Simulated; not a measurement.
# F6Rb2KCr, r2SCAN +U: a self-consistent calculation at fixed positions

Program: an electronic-structure code (development build), plane waves with its own PAW datasets. The cell is a slab in vacuum. It was generated, and needn't be a real material.

## Input

Lengths are in Å, energies in eV and positions fractional. Keys for the starting density, mixing and convergence are left out.

```yaml
crystal:
  lattice:
    - [6.316901, 0.0, 0.0]
    - [3.193549, 5.459609, 0.0]
    - [0.0, 0.0, 21.19740021]
  atoms:
    - { symbol: F, position: [0.520348, 0.513608, 0.58643746] }
    - { symbol: F, position: [0.894496, 0.332405, 0.44763138] }
    - { symbol: F, position: [0.883863, 0.879377, 0.44914218] }
    - { symbol: F, position: [0.490824, 0.074162, 0.58827527] }
    - { symbol: F, position: [0.356705, 0.863827, 0.45466662] }
    - { symbol: F, position: [0.117062, 0.519663, 0.59900743] }
    - { symbol: Rb, position: [0.367986, 0.36759, 0.46093103] }
    - { symbol: Rb, position: [0.009672, 0.077045, 0.58437186] }
    - { symbol: K, position: [0.715951, 0.689917, 0.52011702] }
    - { symbol: Cr, position: [0.053944, 0.041957, 0.40099257], spin: 3.0 }
kpoints:
  mp_grid: { grid: [4, 4, 1], shift: [0.0, 0.5, 0.0] }
magnetization:
  spin_polarized: true
scf:
  occupations: { method: fermi_dirac }
hamiltonian:
  pseudopotentials: { kind: paw }
  xc: r2scan
  hubbard:
    projectors: all-electron-ortho-atomic
    sites: [{ species: Cr, l: d, u_eff: 4.22 }]
efield:
  axis: 3
  dipole_correction: true
  amplitude: 0.003
basis:
  ecutwfc: 500
```

## Result

- Free energy: -16341.8002 eV per cell, -1634.1800 eV per atom (its zero depends on the PAW datasets)
- Energy extrapolated to zero smearing: -16341.7297 eV per cell
- Valence electrons: 83
- k-points at the start of the run: 8
- Spin: collinear
- Total spin moment of the cell: about 3.0 μB

Electrons near each atom are the smooth valence density's integral over a sphere (radii in Å: F 0.96, Rb 1.40, K 1.40, Cr 1.40). The spheres may overlap, only waves up to 11 Å⁻¹ are summed, and the values aren't ionic charges. The spin moments are the program's own, from other spheres that don't overlap.

| Atom | Electrons | Spin moment, μB |
|---|---|---|
| F 1 | 6.56 | -0.34 |
| F 2 | 6.75 | -0.01 |
| F 3 | 6.71 | 0.01 |
| F 4 | 6.55 | -0.35 |
| F 5 | 6.72 | 0.00 |
| F 6 | 6.49 | -0.49 |
| Rb 7 | 7.43 | 0.00 |
| Rb 8 | 7.43 | 0.00 |
| K 9 | 7.93 | -0.01 |
| Cr 10 | 13.14 | 2.95 |

Eigenvalues of the Hubbard occupation matrices (spin up; spin down):

- Cr 10 3d: 0.15 0.97 0.98 0.98 0.99; 0.03 0.04 0.04 0.06 0.09

Long-wave Fourier components of the smooth valence density, as its integral over the cell times exp(-iG·r), in electrons:

| h k l | d, Å | Re | Im |
|---|---|---|---|
| 0 0 1 | 21.197 | -73.7 | 0.55 |
| 0 0 2 | 10.599 | 49.3 | 0.18 |
| 0 0 3 | 7.066 | -18.3 | -3.00 |
| 1 1 0 | 5.483 | 7.62 | -7.75 |
| 0 1 0 | 5.460 | 8.87 | -2.20 |
| 1 0 0 | 5.453 | 9.40 | -2.85 |
| 1 1 1 | 5.308 | -11.3 | 0.47 |
| 1 1 -1 | 5.308 | -0.17 | 13.5 |
| 0 0 4 | 5.299 | -9.50 | 7.77 |
| 0 1 1 | 5.287 | -7.54 | -7.77 |
| 0 1 -1 | 5.287 | -6.64 | 9.71 |
| 1 0 1 | 5.281 | -7.64 | -7.00 |
| 1 0 -1 | 5.281 | -6.74 | 9.86 |
| 1 1 2 | 4.870 | 9.55 | 5.52 |

This state isn't known to be the ground state.
